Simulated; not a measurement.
# KBrO3, a composed functional: a self-consistent calculation at fixed positions

Program: an electronic-structure code (development build), plane waves with its own PAW datasets. The cell is strained, with displaced atoms. It was generated, and needn't be a real material.

## Input

Lengths are in Å, energies in eV and positions fractional. Keys for the starting density, mixing and convergence are left out.

```yaml
crystal:
  lattice:
    - [4.464738, 0.070293, -0.055107]
    - [0.381568, 4.407623, -0.116358]
    - [0.261163, 0.17972, 4.377792]
  atoms:
    - { symbol: K, position: [0.966139, 0.001042, 0.968202] }
    - { symbol: Br, position: [0.50721, 0.507728, 0.513831] }
    - { symbol: O, position: [0.575385, 0.589858, 0.134511] }
    - { symbol: O, position: [0.128442, 0.604516, 0.604175] }
    - { symbol: O, position: [0.564523, 0.138988, 0.578274] }
kpoints:
  mp_grid: { grid: [4, 4, 4], shift: [0.5, 0.5, 0.5] }
magnetization:
  spin_polarized: false
scf:
  occupations: { method: fermi_dirac }
  lower_state_search: "off"
hamiltonian:
  pseudopotentials: { kind: paw }
  xc: { exchange: { slater: 0.15, rpw86: 0.85 }, correlation: pbe }
basis:
  ecutwfc: 420
```

## Result

- Free energy: -6039.9370 eV per cell, -1207.9874 eV per atom (its zero depends on the PAW datasets)
- Energy extrapolated to zero smearing: -6039.9370 eV per cell
- Valence electrons: 34
- k-points at the start of the run: 32
- Spin: not polarised

Electrons near each atom are the smooth valence density's integral over a sphere (radii in Å: K 1.40, Br 1.40, O 0.95). The spheres may overlap, only waves up to 11 Å⁻¹ are summed, and the values aren't ionic charges.

| Atom | Electrons |
|---|---|
| K 1 | 7.87 |
| Br 2 | 7.83 |
| O 3 | 5.65 |
| O 4 | 5.66 |
| O 5 | 5.74 |

Long-wave Fourier components of the smooth valence density, as the integral over the cell of the density times exp(-iG·r), in electrons:

| h k l | d, Å | Re | Im |
|---|---|---|---|
| 1 0 0 | 4.438 | -3.62 | 2.30 |
| 0 1 0 | 4.402 | -2.84 | 2.23 |
| 0 0 1 | 4.384 | -3.01 | 3.46 |
| 1 1 0 | 3.297 | 8.79 | 5.94 |
| 1 0 1 | 3.193 | 8.86 | 7.18 |
| 0 1 1 | 3.130 | 7.32 | 5.12 |
| 0 1 -1 | 3.083 | 3.55 | -0.54 |
| 1 0 -1 | 3.049 | 3.42 | -0.40 |
| 1 -1 0 | 2.978 | 3.33 | 0.15 |
| 1 1 1 | 2.694 | -1.90 | -9.14 |
| 1 1 -1 | 2.579 | 12.0 | -6.39 |
| 1 -1 1 | 2.487 | 11.4 | -3.61 |
| 1 -1 -1 | 2.440 | 10.2 | 7.88 |
| 2 0 0 | 2.219 | 8.48 | -7.45 |

This state isn't known to be the ground state.
